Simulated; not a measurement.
# TmCl2, PBE: a self-consistent calculation at fixed positions

Program: an electronic-structure code (development build), plane waves with its own PAW datasets. The system is an isolated atom, molecule or cluster in a periodic box.

## Input

Lengths are in Å, energies in eV and positions fractional. Keys for the starting density, mixing and convergence are left out.

```yaml
crystal:
  lattice:
    - [13.936992, 0.0, 0.0]
    - [0.0, 13.936992, 0.0]
    - [0.0, 0.0, 13.936992]
  atoms:
    - { symbol: Tm, position: [0.5, 0.5, 0.5] }
    - { symbol: Cl, position: [0.5, 0.5, 0.712873957] }
    - { symbol: Cl, position: [0.5, 0.5, 0.287126043] }
kpoints:
  mp_grid: { grid: [1, 1, 1], shift: [0.0, 0.0, 0.0] }
magnetization:
  spin_polarized: false
scf:
  occupations: { method: fermi_dirac }
  lower_state_search: "off"
hamiltonian:
  pseudopotentials: { kind: paw }
  xc: pbe
basis:
  ecutwfc: 420
```

## Result

- Free energy: -15073.1005 eV per cell, -5024.3668 eV per atom (its zero depends on the PAW datasets)
- Energy extrapolated to zero smearing: -15072.9202 eV per cell
- Valence electrons: 37
- k-points at the start of the run: 1
- Spin: not polarised

Electrons near each atom are the smooth valence density's integral over a sphere (radii in Å: Tm 1.40, Cl 1.28). The spheres may overlap, only waves up to 11 Å⁻¹ are summed, and the values aren't ionic charges.

| Atom | Electrons |
|---|---|
| Tm 1 | 20.70 |
| Cl 2 | 6.12 |
| Cl 3 | 6.12 |

Long-wave Fourier components of the smooth valence density, as its integral over the cell times exp(-iG·r), in electrons:

| h k l | d, Å | Re | Im |
|---|---|---|---|
| 0 0 1 | 13.937 | -24.9 | 0.00 |
| 0 1 0 | 13.937 | -36.1 | 0.00 |
| 1 0 0 | 13.937 | -36.1 | 0.00 |
| 0 1 1 | 9.855 | 24.4 | 0.00 |
| 0 1 -1 | 9.855 | 24.4 | 0.00 |
| 1 0 1 | 9.855 | 24.4 | 0.00 |
| 1 0 -1 | 9.855 | 24.4 | 0.00 |
| 1 1 0 | 9.855 | 35.2 | 0.00 |
| 1 -1 0 | 9.855 | 35.2 | 0.00 |
| 1 1 1 | 8.046 | -24.0 | 0.00 |
| 1 1 -1 | 8.046 | -24.0 | 0.00 |
| 1 -1 1 | 8.046 | -24.0 | 0.00 |
| 1 -1 -1 | 8.046 | -24.0 | 0.00 |
| 0 0 2 | 6.968 | 8.60 | 0.00 |

This state isn't known to be the ground state.
